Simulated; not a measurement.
# Tl2Na6S4, a composed functional: a self-consistent calculation at fixed positions

Program: an electronic-structure code (development build), plane waves with its own PAW datasets. The cell is a known structure type with other elements put in, then strained and with its atoms displaced. It was generated, and needn't be a real material.

## Input

Lengths are in Å, energies in eV and positions fractional. Keys for the starting density, mixing and convergence are left out.

```yaml
crystal:
  lattice:
    - [2.6e-05, -3.8e-05, 7.001055]
    - [6.477168, -2.3e-05, 2.4e-05]
    - [3.238548, 6.386282, -3.50055]
  atoms:
    - { symbol: Tl, position: [0.996753, 0.00031, 0.997726] }
    - { symbol: Tl, position: [0.513457, 0.001308, 0.005309] }
    - { symbol: Na, position: [0.249625, 0.491532, 0.004413] }
    - { symbol: Na, position: [0.750081, 0.490875, 0.007195] }
    - { symbol: S, position: [0.12662, 0.13778, 0.260476] }
    - { symbol: S, position: [0.861122, 0.863425, 0.735445] }
    - { symbol: S, position: [0.367279, 0.390875, 0.743843] }
    - { symbol: S, position: [0.621832, 0.607465, 0.257026] }
    - { symbol: Na, position: [0.476822, 0.764721, 0.455383] }
    - { symbol: Na, position: [0.024414, 0.230705, 0.542124] }
    - { symbol: Na, position: [0.513241, 0.231057, 0.538607] }
    - { symbol: Na, position: [0.980932, 0.770495, 0.461105] }
kpoints:
  mp_grid: { grid: [3, 3, 3], shift: [0.0, 0.0, 0.5] }
magnetization:
  spin_polarized: false
scf:
  occupations: { method: fermi_dirac }
  lower_state_search: "off"
hamiltonian:
  pseudopotentials: { kind: paw }
  xc: { exchange: { rpbe: 0.63, slater: 0.37 }, correlation: lyp }
basis:
  ecutwfc: 420
```

## Result

- Free energy: -35005.5462 eV per cell, -2917.1288 eV per atom (its zero depends on the PAW datasets)
- Energy extrapolated to zero smearing: -35005.4645 eV per cell
- Valence electrons: 104
- k-points at the start of the run: 14
- Spin: not polarised

Electrons near each atom are the smooth valence density's integral over a sphere (radii in Å: Tl 1.40, Na 1.40, S 1.32). The spheres may overlap, only waves up to 11 Å⁻¹ are summed, and the values aren't ionic charges.

| Atom | Electrons |
|---|---|
| Tl 1 | 11.45 |
| Tl 2 | 11.49 |
| Na 3 | 8.29 |
| Na 4 | 8.29 |
| S 5 | 5.39 |
| S 6 | 5.37 |
| S 7 | 5.40 |
| S 8 | 5.40 |
| Na 9 | 8.32 |
| Na 10 | 8.32 |
| Na 11 | 8.32 |
| Na 12 | 8.32 |

Long-wave Fourier components of the smooth valence density, as its integral over the cell times exp(-iG·r), in electrons:

| h k l | d, Å | Re | Im |
|---|---|---|---|
| 0 0 1 | 6.386 | 5.51 | -0.97 |
| 1 0 -1 | 6.139 | -0.14 | 0.85 |
| 1 0 0 | 6.139 | -0.20 | 0.41 |
| 0 1 0 | 5.777 | 7.78 | -1.05 |
| 0 1 1 | 5.777 | 8.35 | -0.63 |
| 1 1 0 | 4.755 | -0.31 | 1.13 |
| 1 -1 -1 | 4.755 | -0.92 | 0.51 |
| 1 1 -1 | 3.814 | 15.4 | 1.19 |
| 1 -1 -2 | 3.814 | -14.0 | -0.47 |
| 1 -1 0 | 3.814 | 15.7 | 1.31 |
| 1 1 1 | 3.814 | -15.0 | 0.37 |
| 1 0 -2 | 3.638 | -0.23 | 0.35 |
| 1 0 1 | 3.638 | -0.05 | 2.19 |
| 0 1 -1 | 3.558 | -7.39 | -1.33 |

This state isn't known to be the ground state.
